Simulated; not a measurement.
# Cd4Cu4F16, PBE: a self-consistent calculation at fixed positions

Program: an electronic-structure code (development build), plane waves with its own PAW datasets. The cell is disordered. It was generated, and needn't be a real material.

## Input

Lengths are in Å, energies in eV and positions fractional. Keys for the starting density, mixing and convergence are left out.

```yaml
crystal:
  lattice:
    - [8.214055, -0.781747, -0.835125]
    - [-0.145647, 5.55787, 1.264163]
    - [-1.269853, -1.963041, 6.762304]
  atoms:
    - { symbol: Cd, position: [0.116382, 0.614935, 0.519988] }
    - { symbol: Cd, position: [0.203536, 0.22322, 0.035055] }
    - { symbol: Cd, position: [0.992631, 0.09414, 0.607152] }
    - { symbol: Cd, position: [0.829777, 0.507791, 0.756734] }
    - { symbol: Cu, position: [0.695894, 0.978572, 0.782631] }
    - { symbol: Cu, position: [0.415732, 0.846963, 0.96847] }
    - { symbol: Cu, position: [0.767534, 0.938874, 0.205551] }
    - { symbol: Cu, position: [0.364287, 0.116737, 0.617826] }
    - { symbol: F, position: [0.492499, 0.261015, 0.351088] }
    - { symbol: F, position: [0.138952, 0.615457, 0.915883] }
    - { symbol: F, position: [0.488626, 0.632779, 0.394719] }
    - { symbol: F, position: [0.448654, 0.592135, 0.639117] }
    - { symbol: F, position: [0.313675, 0.460159, 0.794244] }
    - { symbol: F, position: [0.696188, 0.180245, 0.49101] }
    - { symbol: F, position: [0.689597, 0.306497, 0.077001] }
    - { symbol: F, position: [0.955095, 0.708654, 0.092872] }
    - { symbol: F, position: [0.899396, 0.249247, 0.0429] }
    - { symbol: F, position: [0.162861, 0.61038, 0.185137] }
    - { symbol: F, position: [0.847878, 0.531573, 0.253596] }
    - { symbol: F, position: [0.070022, 0.067188, 0.290549] }
    - { symbol: F, position: [0.645384, 0.593784, 0.974963] }
    - { symbol: F, position: [0.30541, 0.395963, 0.37805] }
    - { symbol: F, position: [0.692259, 0.524218, 0.40387] }
    - { symbol: F, position: [0.331824, 0.841024, 0.337658] }
kpoints:
  mp_grid: { grid: [3, 3, 3], shift: [0.0, 0.5, 0.5] }
magnetization:
  spin_polarized: false
scf:
  occupations: { method: fermi_dirac, width: 0.0891 }
  lower_state_search: "off"
hamiltonian:
  pseudopotentials: { kind: paw }
  xc: pbe
basis:
  ecutwfc: 420
```

## Result

- Free energy: -72411.3871 eV per cell, -3017.1411 eV per atom (its zero depends on the PAW datasets)
- Energy extrapolated to zero smearing: -72411.1431 eV per cell
- Valence electrons: 268
- k-points at the start of the run: 14
- Spin: not polarised

Electrons near each atom are the smooth valence density's integral over a sphere (radii in Å: Cd 1.40, Cu 1.40, F 0.96). The spheres may overlap, only waves up to 11 Å⁻¹ are summed, and the values aren't ionic charges.

| Atom | Electrons |
|---|---|
| Cd 1 | 18.39 |
| Cd 2 | 18.35 |
| Cd 3 | 18.56 |
| Cd 4 | 18.40 |
| Cu 5 | 17.89 |
| Cu 6 | 17.81 |
| Cu 7 | 17.79 |
| Cu 8 | 17.83 |
| F 9 | 6.51 |
| F 10 | 6.60 |
| F 11 | 6.46 |
| F 12 | 6.54 |
| F 13 | 6.59 |
| F 14 | 6.56 |
| F 15 | 6.52 |
| F 16 | 6.53 |
| F 17 | 6.58 |
| F 18 | 6.54 |
| F 19 | 6.52 |
| F 20 | 6.59 |
| F 21 | 6.56 |
| F 22 | 6.58 |
| F 23 | 6.49 |
| F 24 | 6.51 |

Long-wave Fourier components of the smooth valence density, as its integral over the cell times exp(-iG·r), in electrons:

| h k l | d, Å | Re | Im |
|---|---|---|---|
| 1 0 0 | 7.940 | 5.53 | -0.31 |
| 0 0 1 | 6.908 | -1.83 | 7.69 |
| 1 0 -1 | 6.030 | 0.34 | 16.2 |
| 0 1 0 | 5.622 | 1.36 | -1.93 |
| 1 -1 0 | 4.973 | -6.99 | 15.1 |
| 1 0 1 | 4.656 | -1.28 | 4.72 |
| 0 1 -1 | 4.569 | -0.86 | 7.64 |
| 1 1 0 | 4.281 | -14.4 | 1.60 |
| 1 -1 -1 | 4.197 | -1.82 | 26.4 |
| 0 1 1 | 4.178 | 10.7 | 11.9 |
| 1 1 -1 | 4.032 | -31.7 | -6.45 |
| 2 0 0 | 3.970 | -31.7 | 12.9 |
| 2 0 -1 | 3.899 | -11.5 | -6.51 |
| 1 -1 1 | 3.892 | -7.77 | 3.84 |

This state isn't known to be the ground state.
